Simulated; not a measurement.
# Ge8O16, PBE +U: a self-consistent calculation at fixed positions

Program: an electronic-structure code (development build), plane waves with its own PAW datasets. The cell is a crystal's, with a point defect. It was generated, and needn't be a real material.

## Input

Lengths are in Å, energies in eV and positions fractional. Keys for the starting density, mixing and convergence are left out.

```yaml
crystal:
  lattice:
    - [4.4065644, 4.4065644, 0.0]
    - [-4.4065644, 4.4065644, 0.0]
    - [0.0, 0.0, 5.81666501]
  atoms:
    - { symbol: Ge, position: [0.0, 0.011641944, 0.014849419] }
    - { symbol: Ge, position: [0.0, 0.011641944, 0.485150581] }
    - { symbol: Ge, position: [0.5, 0.5, 0.0] }
    - { symbol: Ge, position: [0.5, 0.5, 0.5] }
    - { symbol: Ge, position: [0.5, 0.0, 0.25] }
    - { symbol: Ge, position: [0.5, 0.0, 0.75] }
    - { symbol: Ge, position: [0.0, 0.5, 0.25] }
    - { symbol: Ge, position: [0.0, 0.481899198, 0.75] }
    - { symbol: O, position: [0.304, 0.0, 0.0] }
    - { symbol: O, position: [0.304, 0.0, 0.5] }
    - { symbol: O, position: [0.804, 0.5, 0.0] }
    - { symbol: O, position: [0.804, 0.5, 0.5] }
    - { symbol: O, position: [0.696, 0.0, 0.0] }
    - { symbol: O, position: [0.696, 0.0, 0.5] }
    - { symbol: O, position: [0.196, 0.5, 0.0] }
    - { symbol: O, position: [0.196, 0.5, 0.5] }
    - { symbol: O, position: [0.5, 0.696, 0.25] }
    - { symbol: O, position: [0.5, 0.696, 0.75] }
    - { symbol: O, position: [0.0, 0.196, 0.25] }
    - { symbol: O, position: [0.0, 0.196, 0.75] }
    - { symbol: O, position: [0.5, 0.304, 0.25] }
    - { symbol: O, position: [0.5, 0.304, 0.75] }
    - { symbol: O, position: [0.0, 0.804, 0.25] }
    - { symbol: O, position: [0.0, 0.804, 0.75], spin: 1.0 }
kpoints:
  mp_grid: { grid: [3, 3, 3], shift: [0.0, 0.0, 0.5] }
magnetization:
  spin_polarized: true
scf:
  occupations: { method: fermi_dirac }
hamiltonian:
  pseudopotentials: { kind: paw }
  xc: pbe
  hubbard:
    projectors: all-electron-ortho-atomic
    sites: [{ species: O, l: p, u_eff: 6.23 }]
basis:
  ecutwfc: 420
total_charge: 1
```

## Result

- Free energy: -43408.3891 eV per cell, -1808.6829 eV per atom (its zero depends on the PAW datasets)
- Energy extrapolated to zero smearing: -43408.3891 eV per cell
- Valence electrons: 207
- k-points at the start of the run: 8
- Spin: collinear

Electrons near each atom are the smooth valence density's integral over a sphere (radii in Å: Ge 1.40, O 0.95). The spheres may overlap, only waves up to 11 Å⁻¹ are summed, and the values aren't ionic charges. The spin moments are the program's own, from other spheres that don't overlap.

| Atom | Electrons | Spin moment, μB |
|---|---|---|
| Ge 1 | 14.36 | 0.00 |
| Ge 2 | 14.36 | 0.00 |
| Ge 3 | 14.25 | 0.00 |
| Ge 4 | 14.25 | 0.00 |
| Ge 5 | 14.25 | 0.00 |
| Ge 6 | 14.25 | 0.00 |
| Ge 7 | 14.26 | 0.00 |
| Ge 8 | 14.35 | 0.00 |
| O 9 | 5.87 | 0.01 |
| O 10 | 5.87 | 0.01 |
| O 11 | 5.87 | 0.01 |
| O 12 | 5.87 | 0.01 |
| O 13 | 5.87 | 0.01 |
| O 14 | 5.87 | 0.01 |
| O 15 | 5.87 | 0.01 |
| O 16 | 5.87 | 0.01 |
| O 17 | 5.87 | 0.00 |
| O 18 | 5.87 | 0.00 |
| O 19 | 5.98 | 0.00 |
| O 20 | 5.91 | 0.00 |
| O 21 | 5.88 | 0.00 |
| O 22 | 5.88 | 0.00 |
| O 23 | 5.88 | 0.00 |
| O 24 | 5.54 | 0.82 |

Long-wave Fourier components of the smooth valence density, as its integral over the cell times exp(-iG·r), in electrons:

| h k l | d, Å | Re | Im |
|---|---|---|---|
| 0 1 0 | 6.232 | -0.11 | -3.34 |
| 1 0 0 | 6.232 | -0.29 | 0.00 |
| 0 0 1 | 5.817 | 0.00 | -2.47 |
| 1 1 0 | 4.407 | -0.07 | -3.07 |
| 1 -1 0 | 4.407 | -0.07 | 3.07 |
| 0 1 1 | 4.252 | 1.41 | -2.08 |
| 0 1 -1 | 4.252 | -1.41 | 2.08 |
| 1 0 1 | 4.252 | 0.00 | -2.29 |
| 1 0 -1 | 4.252 | 0.00 | 2.29 |
| 1 1 1 | 3.512 | 1.27 | -1.93 |
| 1 1 -1 | 3.512 | -1.27 | 1.93 |
| 1 -1 1 | 3.512 | -1.27 | -1.93 |
| 1 -1 -1 | 3.512 | 1.27 | 1.93 |
| 0 2 0 | 3.116 | 84.4 | -0.83 |

This state isn't known to be the ground state.
